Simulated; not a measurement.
# Cm2As2, r2SCAN: a self-consistent calculation at fixed positions

Program: an electronic-structure code (development build), plane waves with its own PAW datasets. The cell is strained, with displaced atoms. It was generated, and needn't be a real material.

## Input

Lengths are in Å, energies in eV and positions fractional. Keys for the starting density, mixing and convergence are left out.

```yaml
crystal:
  lattice:
    - [-2.916015, 5.968154, 3.028413]
    - [2.989306, 0.039388, 3.022929]
    - [2.988551, 3.000273, 0.040143]
  atoms:
    - { symbol: Cm, position: [0.25479, 0.745413, 0.494352] }
    - { symbol: Cm, position: [0.746535, 0.258838, 0.497192] }
    - { symbol: As, position: [0.004878, 0.012069, 0.000733] }
    - { symbol: As, position: [0.495053, 0.484634, 0.02485] }
kpoints:
  mp_grid: { grid: [3, 5, 5], shift: [0.0, 0.5, 0.5] }
magnetization:
  spin_polarized: false
scf:
  occupations: { method: gaussian, width: 0.0107 }
  lower_state_search: standard
hamiltonian:
  pseudopotentials: { kind: paw }
  xc: r2scan
basis:
  ecutwfc: 500
```

## Result

- Free energy: -42122.7203 eV per cell, -10530.6801 eV per atom (its zero depends on the PAW datasets)
- Energy extrapolated to zero smearing: -42122.7201 eV per cell
- Valence electrons: 66
- k-points at the start of the run: 38
- Spin: not polarised

Electrons near each atom are the smooth valence density's integral over a sphere (radii in Å: Cm 1.40, As 1.40). The spheres may overlap, only waves up to 11 Å⁻¹ are summed, and the values aren't ionic charges.

| Atom | Electrons |
|---|---|
| Cm 1 | 15.40 |
| Cm 2 | 15.39 |
| As 3 | 14.21 |
| As 4 | 14.26 |

Long-wave Fourier components of the smooth valence density, as its integral over the cell times exp(-iG·r), in electrons:

| h k l | d, Å | Re | Im |
|---|---|---|---|
| 1 0 0 | 6.871 | -0.80 | -0.86 |
| 0 1 1 | 3.616 | 1.14 | -0.22 |
| 0 1 0 | 3.611 | -0.95 | -1.96 |
| 1 0 1 | 3.591 | 0.46 | 1.03 |
| 1 1 1 | 3.492 | 0.07 | -1.76 |
| 2 0 0 | 3.435 | 0.29 | 0.19 |
| 1 -1 0 | 3.431 | 0.32 | -0.42 |
| 0 0 1 | 3.430 | 0.18 | -2.36 |
| 1 1 0 | 3.004 | 39.4 | -0.13 |
| 2 0 1 | 2.982 | 39.2 | -1.27 |
| 1 -1 -1 | 2.970 | 39.0 | 1.09 |
| 2 1 1 | 2.775 | -0.09 | -1.38 |
| 1 0 -1 | 2.724 | 0.76 | -2.03 |
| 2 -1 0 | 2.716 | 1.63 | 0.46 |

This state isn't known to be the ground state.
